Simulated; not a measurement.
# Pr2Ti2S2O5, a composed functional +U: a self-consistent calculation at fixed positions

Program: an electronic-structure code (development build), plane waves with its own PAW datasets. The cell is a slab in vacuum. It was generated, and needn't be a real material.

## Input

Lengths are in Å, energies in eV and positions fractional. Keys for the starting density, mixing and convergence are left out.

```yaml
crystal:
  lattice:
    - [3.941576, 0.0, 0.0]
    - [-0.185484, -3.762794, 0.0]
    - [0.0, 0.0, 19.868625]
  atoms:
    - { symbol: Pr, position: [0.695341, 0.943214, 0.576871], spin: 2.0 }
    - { symbol: Pr, position: [0.782763, 0.856116, 0.180774], spin: 2.0 }
    - { symbol: Ti, position: [0.254121, 0.373518, 0.282616], spin: 1.0 }
    - { symbol: Ti, position: [0.211471, 0.399795, 0.470622], spin: 1.0 }
    - { symbol: S, position: [0.285359, 0.345621, 0.131681] }
    - { symbol: S, position: [0.801428, 0.813795, 0.021843] }
    - { symbol: O, position: [0.250658, 0.878557, 0.263121] }
    - { symbol: O, position: [0.74852, 0.377403, 0.260347] }
    - { symbol: O, position: [0.207904, 0.930697, 0.492062] }
    - { symbol: O, position: [0.714679, 0.412231, 0.490708] }
    - { symbol: O, position: [0.227615, 0.390637, 0.377018] }
kpoints:
  mp_grid: { grid: [5, 5, 1], shift: [0.5, 0.0, 0.0] }
magnetization:
  spin_polarized: true
scf:
  occupations: { method: fermi_dirac, width: 0.1384 }
hamiltonian:
  pseudopotentials: { kind: paw }
  xc: { exchange: b88, correlation: pbe }
  hubbard:
    projectors: all-electron-ortho-atomic
    sites:
      - { species: Pr, l: f, u: 6.22, j: 0.9 }
      - { species: Ti, l: d, u: 6.76, j: 0.4 }
basis:
  ecutwfc: 420
```

## Result

- Free energy: -23586.5865 eV per cell, -2144.2351 eV per atom (its zero depends on the PAW datasets)
- Energy extrapolated to zero smearing: -23586.4820 eV per cell
- Valence electrons: 92
- k-points at the start of the run: 13
- Spin: collinear
- Total spin moment of the cell: about 3.9 μB

Electrons near each atom are the smooth valence density's integral over a sphere (radii in Å: Pr 1.40, Ti 1.40, S 1.32, O 0.95). The spheres may overlap, only waves up to 11 Å⁻¹ are summed, and the values aren't ionic charges. The spin moments are the program's own, from other spheres that don't overlap.

| Atom | Electrons | Spin moment, μB |
|---|---|---|
| Pr 1 | 10.63 | 2.68 |
| Pr 2 | 10.42 | 1.90 |
| Ti 3 | 11.58 | 0.00 |
| Ti 4 | 11.72 | 0.08 |
| S 5 | 5.33 | -0.17 |
| S 6 | 4.81 | -1.39 |
| O 7 | 5.79 | -0.01 |
| O 8 | 5.75 | -0.01 |
| O 9 | 5.79 | -0.01 |
| O 10 | 5.73 | -0.02 |
| O 11 | 5.73 | -0.01 |

Long-wave Fourier components of the smooth valence density, as its integral over the cell times exp(-iG·r), in electrons:

| h k l | d, Å | Re | Im |
|---|---|---|---|
| 0 0 1 | 19.869 | -27.1 | -41.2 |
| 0 0 2 | 9.934 | 4.54 | -8.32 |
| 0 0 3 | 6.623 | -18.7 | 16.3 |
| 0 0 4 | 4.967 | 23.5 | -2.34 |
| 0 0 5 | 3.974 | -9.07 | -9.41 |
| 1 0 0 | 3.937 | 1.96 | -7.05 |
| 1 0 1 | 3.862 | -11.1 | 8.21 |
| 1 0 -1 | 3.862 | 12.9 | 13.6 |
| 0 1 0 | 3.763 | -5.15 | -5.88 |
| 0 1 1 | 3.697 | -0.88 | 19.8 |
| 0 1 -1 | 3.697 | 12.4 | -0.02 |
| 1 0 2 | 3.660 | 20.5 | 5.57 |
| 1 0 -2 | 3.660 | -18.4 | 0.14 |
| 0 1 2 | 3.519 | 12.9 | -14.0 |

This state isn't known to be the ground state. An open f shell has many self-consistent states, and a run often ends in a higher one.
